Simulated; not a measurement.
# Sc4Sn8, a composed functional: a self-consistent calculation at fixed positions

Program: an electronic-structure code (development build), plane waves with its own PAW datasets. The cell matches entry 2003934 of the Crystallography Open Database, at 1.020 times its volume per atom.

## Input

Lengths are in Å, energies in eV and positions fractional. Keys for the starting density, mixing and convergence are left out.

```yaml
crystal:
  lattice:
    - [-2.13034446, 2.13034446, 15.62101624]
    - [2.13034446, -2.13034446, 15.62101624]
    - [2.13034446, 2.13034446, -15.62101624]
  atoms:
    - { symbol: Sc, position: [0.4516, 0.2016, 0.25] }
    - { symbol: Sc, position: [0.2016, 0.4516, 0.75] }
    - { symbol: Sc, position: [0.5484, 0.7984, 0.75] }
    - { symbol: Sc, position: [0.7984, 0.5484, 0.25] }
    - { symbol: Sn, position: [0.2832, 0.0332, 0.25] }
    - { symbol: Sn, position: [0.0332, 0.2832, 0.75] }
    - { symbol: Sn, position: [0.7168, 0.9668, 0.75] }
    - { symbol: Sn, position: [0.9668, 0.7168, 0.25] }
    - { symbol: Sn, position: [0.625, 0.375, 0.25] }
    - { symbol: Sn, position: [0.375, 0.625, 0.75] }
    - { symbol: Sn, position: [0.875, 0.125, 0.75] }
    - { symbol: Sn, position: [0.125, 0.875, 0.25] }
kpoints:
  mp_grid: { grid: [4, 4, 6], shift: [0.0, 0.0, 0.5] }
magnetization:
  spin_polarized: false
scf:
  occupations: { method: fermi_dirac }
  lower_state_search: "off"
hamiltonian:
  pseudopotentials: { kind: paw }
  xc: { exchange: { rpbe: 0.81, rpw86: 0.19 }, correlation: lyp }
basis:
  ecutwfc: 420
```

## Result

- Free energy: -56873.5233 eV per cell, -4739.4603 eV per atom (its zero depends on the PAW datasets)
- Energy extrapolated to zero smearing: -56873.4207 eV per cell
- Valence electrons: 156
- k-points at the start of the run: 30
- Spin: not polarised

Electrons near each atom are the smooth valence density's integral over a sphere (radii in Å: Sc 1.40, Sn 1.40). The spheres may overlap, only waves up to 11 Å⁻¹ are summed, and the values aren't ionic charges.

| Atom | Electrons |
|---|---|
| Sc 1 | 9.50 |
| Sc 2 | 9.50 |
| Sc 3 | 9.50 |
| Sc 4 | 9.50 |
| Sn 5 | 12.37 |
| Sn 6 | 12.37 |
| Sn 7 | 12.37 |
| Sn 8 | 12.37 |
| Sn 9 | 12.33 |
| Sn 10 | 12.33 |
| Sn 11 | 12.32 |
| Sn 12 | 12.32 |

Long-wave Fourier components of the smooth valence density, as its integral over the cell times exp(-iG·r), in electrons:

| h k l | d, Å | Re | Im |
|---|---|---|---|
| 2 2 -2 | 7.811 | -2.88 | 0.00 |
| 0 1 0 | 4.222 | 5.47 | 0.00 |
| 0 1 -1 | 4.222 | -5.47 | 0.00 |
| 1 0 0 | 4.222 | 5.47 | 0.00 |
| 1 0 -1 | 4.222 | 5.47 | 0.00 |
| 1 2 -2 | 3.943 | 6.26 | 0.00 |
| 1 2 -1 | 3.943 | 6.26 | 0.00 |
| 2 1 -2 | 3.943 | 6.26 | 0.00 |
| 2 1 -1 | 3.943 | -6.26 | 0.00 |
| 4 4 -4 | 3.905 | 12.4 | 0.00 |
| 3 2 -3 | 3.520 | 6.84 | 0.00 |
| 3 2 -2 | 3.520 | 6.84 | 0.00 |
| 2 3 -3 | 3.520 | -6.84 | 0.00 |
| 2 3 -2 | 3.520 | 6.84 | 0.00 |

This state isn't known to be the ground state.
